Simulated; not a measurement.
# Re2Ag2O8, r2SCAN: a self-consistent calculation at fixed positions

Program: an electronic-structure code (development build), plane waves with its own PAW datasets. The cell is disordered. It was generated, and needn't be a real material.

## Input

Lengths are in Å, energies in eV and positions fractional. Keys for the starting density, mixing and convergence are left out.

```yaml
crystal:
  lattice:
    - [6.036886, -0.480535, 1.055546]
    - [-0.088342, 5.748424, -0.590629]
    - [0.582515, 0.384781, 5.058839]
  atoms:
    - { symbol: Re, position: [0.660296, 0.123212, 0.827092] }
    - { symbol: Re, position: [0.080468, 0.375277, 0.133122] }
    - { symbol: Ag, position: [0.766298, 0.76581, 0.351595] }
    - { symbol: Ag, position: [0.263339, 0.949802, 0.33391] }
    - { symbol: O, position: [0.508016, 0.50329, 0.02439] }
    - { symbol: O, position: [0.136664, 0.522229, 0.597434] }
    - { symbol: O, position: [0.811745, 0.552036, 0.751898] }
    - { symbol: O, position: [0.298992, 0.875797, 0.804201] }
    - { symbol: O, position: [0.331521, 0.252641, 0.672595] }
    - { symbol: O, position: [0.422821, 0.582967, 0.698976] }
    - { symbol: O, position: [0.673014, 0.176155, 0.323477] }
    - { symbol: O, position: [0.00033, 0.976831, 0.929741] }
kpoints:
  mp_grid: { grid: [3, 3, 4], shift: [0.0, 0.5, 0.5] }
magnetization:
  spin_polarized: false
scf:
  occupations: { method: methfessel_paxton, width: 0.0106 }
  lower_state_search: "off"
hamiltonian:
  pseudopotentials: { kind: paw }
  xc: r2scan
basis:
  ecutwfc: 500
```

## Result

- Free energy: -41478.6943 eV per cell, -3456.5579 eV per atom (its zero depends on the PAW datasets)
- Energy extrapolated to zero smearing: -41478.6943 eV per cell
- Valence electrons: 116
- k-points at the start of the run: 18
- Spin: not polarised

Electrons near each atom are the smooth valence density's integral over a sphere (radii in Å: Re 1.40, Ag 1.40, O 0.95). The spheres may overlap, only waves up to 11 Å⁻¹ are summed, and the values aren't ionic charges.

| Atom | Electrons |
|---|---|
| Re 1 | 12.70 |
| Re 2 | 12.70 |
| Ag 3 | 17.76 |
| Ag 4 | 17.75 |
| O 5 | 5.29 |
| O 6 | 5.27 |
| O 7 | 5.27 |
| O 8 | 5.29 |
| O 9 | 5.29 |
| O 10 | 5.23 |
| O 11 | 5.36 |
| O 12 | 5.33 |

Long-wave Fourier components of the smooth valence density, as the integral over the cell of the density times exp(-iG·r), in electrons:

| h k l | d, Å | Re | Im |
|---|---|---|---|
| 1 0 0 | 5.874 | -1.55 | -2.07 |
| 0 1 0 | 5.744 | 8.51 | 4.12 |
| 0 0 1 | 4.908 | -3.55 | -5.38 |
| 1 0 1 | 4.410 | 2.96 | -9.19 |
| 1 -1 0 | 4.345 | -0.40 | -4.86 |
| 1 1 0 | 3.904 | -8.85 | -1.54 |
| 0 1 1 | 3.736 | 4.72 | -22.6 |
| 0 1 -1 | 3.727 | -12.9 | -4.63 |
| 1 -1 1 | 3.637 | -4.77 | 1.85 |
| 1 1 1 | 3.373 | -0.47 | 13.6 |
| 1 0 -1 | 3.341 | 2.36 | 10.8 |
| 1 -1 -1 | 2.970 | 1.64 | 14.2 |
| 2 0 0 | 2.937 | -24.5 | -4.75 |
| 2 0 1 | 2.895 | 15.8 | 3.81 |

This state isn't known to be the ground state.
